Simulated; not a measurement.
# O6ZrSr2Ni, PBE: a self-consistent calculation at fixed positions

Program: an electronic-structure code (development build), plane waves with its own PAW datasets. The cell is a known structure type with other elements put in, at an estimated volume. It was generated, and needn't be a real material.

## Input

Lengths are in Å, energies in eV and positions fractional. Keys for the starting density, mixing and convergence are left out.

```yaml
crystal:
  lattice:
    - [0.0, 5.575425, 0.0]
    - [5.575425, 0.0, 0.0]
    - [2.787713, 2.787713, -3.969597]
  atoms:
    - { symbol: O, position: [0.227, 0.289, 0.0] }
    - { symbol: O, position: [0.289, 0.773, 0.0] }
    - { symbol: O, position: [0.773, 0.711, 0.0] }
    - { symbol: O, position: [0.711, 0.227, 0.0] }
    - { symbol: O, position: [0.255, 0.255, 0.49] }
    - { symbol: O, position: [0.745, 0.745, 0.51] }
    - { symbol: Zr, position: [0.5, 0.5, 0.0] }
    - { symbol: Sr, position: [0.75, 0.25, 0.5] }
    - { symbol: Sr, position: [0.25, 0.75, 0.5] }
    - { symbol: Ni, position: [0.0, 0.0, 0.0] }
kpoints:
  mp_grid: { grid: [4, 4, 5], shift: [0.5, 0.5, 0.5] }
magnetization:
  spin_polarized: false
scf:
  occupations: { method: fermi_dirac, width: 0.1309 }
  lower_state_search: "off"
hamiltonian:
  pseudopotentials: { kind: paw }
  xc: pbe
basis:
  ecutwfc: 420
```

## Result

- Free energy: -20523.9837 eV per cell, -2052.3984 eV per atom (its zero depends on the PAW datasets)
- Energy extrapolated to zero smearing: -20523.9122 eV per cell
- Valence electrons: 86
- k-points at the start of the run: 40
- Spin: not polarised

Electrons near each atom are the smooth valence density's integral over a sphere (radii in Å: O 0.95, Zr 1.40, Sr 1.40, Ni 1.38). The spheres may overlap, only waves up to 11 Å⁻¹ are summed, and the values aren't ionic charges.

| Atom | Electrons |
|---|---|
| O 1 | 5.71 |
| O 2 | 5.71 |
| O 3 | 5.71 |
| O 4 | 5.71 |
| O 5 | 5.70 |
| O 6 | 5.70 |
| Zr 7 | 11.62 |
| Sr 8 | 8.05 |
| Sr 9 | 8.05 |
| Ni 10 | 17.75 |

Long-wave Fourier components of the smooth valence density, as its integral over the cell times exp(-iG·r), in electrons:

| h k l | d, Å | Re | Im |
|---|---|---|---|
| 0 1 0 | 4.563 | 5.66 | 0.00 |
| 1 0 0 | 4.563 | 5.66 | 0.00 |
| 0 1 1 | 4.563 | 5.66 | 0.00 |
| 1 0 1 | 4.563 | 5.66 | 0.00 |
| 0 0 1 | 3.970 | 20.7 | 0.00 |
| 1 1 1 | 3.942 | 19.9 | 0.00 |
| 1 -1 0 | 3.942 | 19.9 | 0.00 |
| 1 1 0 | 2.797 | 17.7 | 0.00 |
| 1 1 2 | 2.797 | 17.7 | 0.00 |
| 1 -1 1 | 2.797 | 17.7 | 0.00 |
| 1 -1 -1 | 2.797 | 17.7 | 0.00 |
| 0 2 1 | 2.788 | 19.6 | 0.00 |
| 2 0 1 | 2.788 | 19.6 | 0.00 |
| 0 1 2 | 2.391 | 7.43 | 0.00 |

This state isn't known to be the ground state.
